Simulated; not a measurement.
# Ta2O9SrBa3, PBE: a self-consistent calculation at fixed positions

Program: an electronic-structure code (development build), plane waves with its own PAW datasets. The cell matches entry 4124646 of the Crystallography Open Database, at 1.049 times its volume per atom.

## Input

Lengths are in Å, energies in eV and positions fractional. Keys for the starting density, mixing and convergence are left out.

```yaml
crystal:
  lattice:
    - [3.022606, 5.235306, 0.0]
    - [-3.022606, 5.235306, 0.0]
    - [0.0, 0.0, 7.589535]
  atoms:
    - { symbol: Ta, position: [0.3333, 0.3334, 0.1667] }
    - { symbol: Ta, position: [0.6667, 0.6666, 0.8333] }
    - { symbol: O, position: [0.1667, 0.6666, 0.3333] }
    - { symbol: O, position: [0.1667, 0.1667, 0.3333] }
    - { symbol: O, position: [0.6666, 0.1667, 0.3333] }
    - { symbol: O, position: [0.8333, 0.3334, 0.6667] }
    - { symbol: O, position: [0.3334, 0.8333, 0.6667] }
    - { symbol: O, position: [0.8333, 0.8333, 0.6667] }
    - { symbol: Sr, position: [0.0, 0.0, 0.5] }
    - { symbol: Ba, position: [0.0, 0.0, 0.0] }
    - { symbol: O, position: [0.5, 0.5, 0.0] }
    - { symbol: O, position: [0.0, 0.5, 0.0] }
    - { symbol: O, position: [0.5, 0.0, 0.0] }
    - { symbol: Ba, position: [0.3333, 0.3334, 0.6667] }
    - { symbol: Ba, position: [0.6667, 0.6666, 0.3333] }
kpoints:
  mp_grid: { grid: [4, 4, 3], shift: [0.0, 0.0, 0.0] }
magnetization:
  spin_polarized: false
scf:
  occupations: { method: fermi_dirac }
  lower_state_search: "off"
hamiltonian:
  pseudopotentials: { kind: paw }
  xc: pbe
basis:
  ecutwfc: 420
```

## Result

- Free energy: -46381.5310 eV per cell, -3092.1021 eV per atom (its zero depends on the PAW datasets)
- Energy extrapolated to zero smearing: -46381.5310 eV per cell
- Valence electrons: 120
- k-points at the start of the run: 17
- Spin: not polarised

Electrons near each atom are the smooth valence density's integral over a sphere (radii in Å: Ta 1.40, O 0.95, Sr 1.40, Ba 1.40). The spheres may overlap, only waves up to 11 Å⁻¹ are summed, and the values aren't ionic charges.

| Atom | Electrons |
|---|---|
| Ta 1 | 11.02 |
| Ta 2 | 11.02 |
| O 3 | 5.63 |
| O 4 | 5.63 |
| O 5 | 5.63 |
| O 6 | 5.63 |
| O 7 | 5.63 |
| O 8 | 5.63 |
| Sr 9 | 8.86 |
| Ba 10 | 7.33 |
| O 11 | 5.65 |
| O 12 | 5.65 |
| O 13 | 5.65 |
| Ba 14 | 7.32 |
| Ba 15 | 7.32 |

Long-wave Fourier components of the smooth valence density, as its integral over the cell times exp(-iG·r), in electrons:

| h k l | d, Å | Re | Im |
|---|---|---|---|
| 0 0 1 | 7.590 | 2.42 | 0.00 |
| 0 1 0 | 5.235 | -2.24 | 0.00 |
| 1 0 0 | 5.235 | -2.23 | 0.00 |
| 1 1 0 | 5.235 | -2.23 | 0.00 |
| 0 1 1 | 4.309 | -23.3 | 0.00 |
| 0 1 -1 | 4.309 | 2.17 | 0.00 |
| 1 0 1 | 4.309 | -23.3 | 0.00 |
| 1 0 -1 | 4.309 | 2.17 | 0.00 |
| 1 1 1 | 4.309 | 2.17 | 0.00 |
| 1 1 -1 | 4.309 | -23.3 | 0.00 |
| 0 0 2 | 3.795 | -2.25 | 0.00 |
| 0 1 2 | 3.072 | -1.49 | 0.00 |
| 0 1 -2 | 3.072 | 14.9 | 0.00 |
| 1 0 2 | 3.072 | -1.50 | 0.00 |

This state isn't known to be the ground state.
